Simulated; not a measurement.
# Pb4Mg4Ba2, r2SCAN: a self-consistent calculation at fixed positions

Program: an electronic-structure code (development build), plane waves with its own PAW datasets. The cell is a slab in vacuum. It was generated, and needn't be a real material.

## Input

Lengths are in Å, energies in eV and positions fractional. Keys for the starting density, mixing and convergence are left out.

```yaml
crystal:
  lattice:
    - [7.222296, 0.0, 0.0]
    - [0.670416, -12.57658, 0.0]
    - [0.0, 0.0, 18.86440974]
  atoms:
    - { symbol: Pb, position: [0.879811, 0.87242, 0.45168407] }
    - { symbol: Pb, position: [0.378655, 0.133314, 0.45346727] }
    - { symbol: Mg, position: [0.614573, 0.020488, 0.54816113] }
    - { symbol: Mg, position: [0.106561, 0.013395, 0.54941606] }
    - { symbol: Mg, position: [0.870341, 0.630084, 0.45140227] }
    - { symbol: Mg, position: [0.368725, 0.371921, 0.45379115] }
    - { symbol: Ba, position: [0.864074, 0.255233, 0.45099949] }
    - { symbol: Ba, position: [0.373522, 0.741692, 0.45058394] }
    - { symbol: Pb, position: [0.622453, 0.514012, 0.54555584] }
    - { symbol: Pb, position: [0.113243, 0.510428, 0.54931161] }
kpoints:
  mp_grid: { grid: [3, 2, 1], shift: [0.0, 0.0, 0.0] }
magnetization:
  spin_polarized: false
scf:
  occupations: { method: fermi_dirac }
  lower_state_search: "off"
hamiltonian:
  pseudopotentials: { kind: paw }
  xc: r2scan
efield:
  axis: 3
  dipole_correction: true
basis:
  ecutwfc: 500
```

## Result

- Free energy: -67314.4006 eV per cell, -6731.4401 eV per atom (its zero depends on the PAW datasets)
- Energy extrapolated to zero smearing: -67314.2288 eV per cell
- Valence electrons: 116
- k-points at the start of the run: 4
- Spin: not polarised

Electrons near each atom are the smooth valence density's integral over a sphere (radii in Å: Pb 1.40, Mg 1.40, Ba 1.40). The spheres may overlap, only waves up to 11 Å⁻¹ are summed, and the values aren't ionic charges.

| Atom | Electrons |
|---|---|
| Pb 1 | 12.00 |
| Pb 2 | 12.05 |
| Mg 3 | 8.72 |
| Mg 4 | 8.68 |
| Mg 5 | 8.80 |
| Mg 6 | 8.74 |
| Ba 7 | 7.28 |
| Ba 8 | 7.29 |
| Pb 9 | 11.98 |
| Pb 10 | 11.97 |

Long-wave Fourier components of the smooth valence density, as its integral over the cell times exp(-iG·r), in electrons:

| h k l | d, Å | Re | Im |
|---|---|---|---|
| 0 0 1 | 18.864 | -109 | -5.58 |
| 0 1 0 | 12.577 | -3.38 | -0.25 |
| 0 1 1 | 10.464 | 3.36 | -3.09 |
| 0 1 -1 | 10.464 | 3.00 | 3.70 |
| 0 0 2 | 9.432 | 88.8 | 9.77 |
| 0 1 2 | 7.546 | -2.93 | 5.33 |
| 0 1 -2 | 7.546 | -2.33 | -6.24 |
| 1 0 0 | 7.212 | 0.56 | 1.10 |
| 1 0 1 | 6.737 | -0.23 | -0.66 |
| 1 0 -1 | 6.737 | -0.57 | -1.43 |
| 1 1 0 | 6.405 | -10.7 | 12.2 |
| 0 2 0 | 6.288 | 24.1 | -7.66 |
| 0 0 3 | 6.288 | -61.3 | -11.8 |
| 1 -1 0 | 6.117 | 11.3 | -11.9 |

This state isn't known to be the ground state.
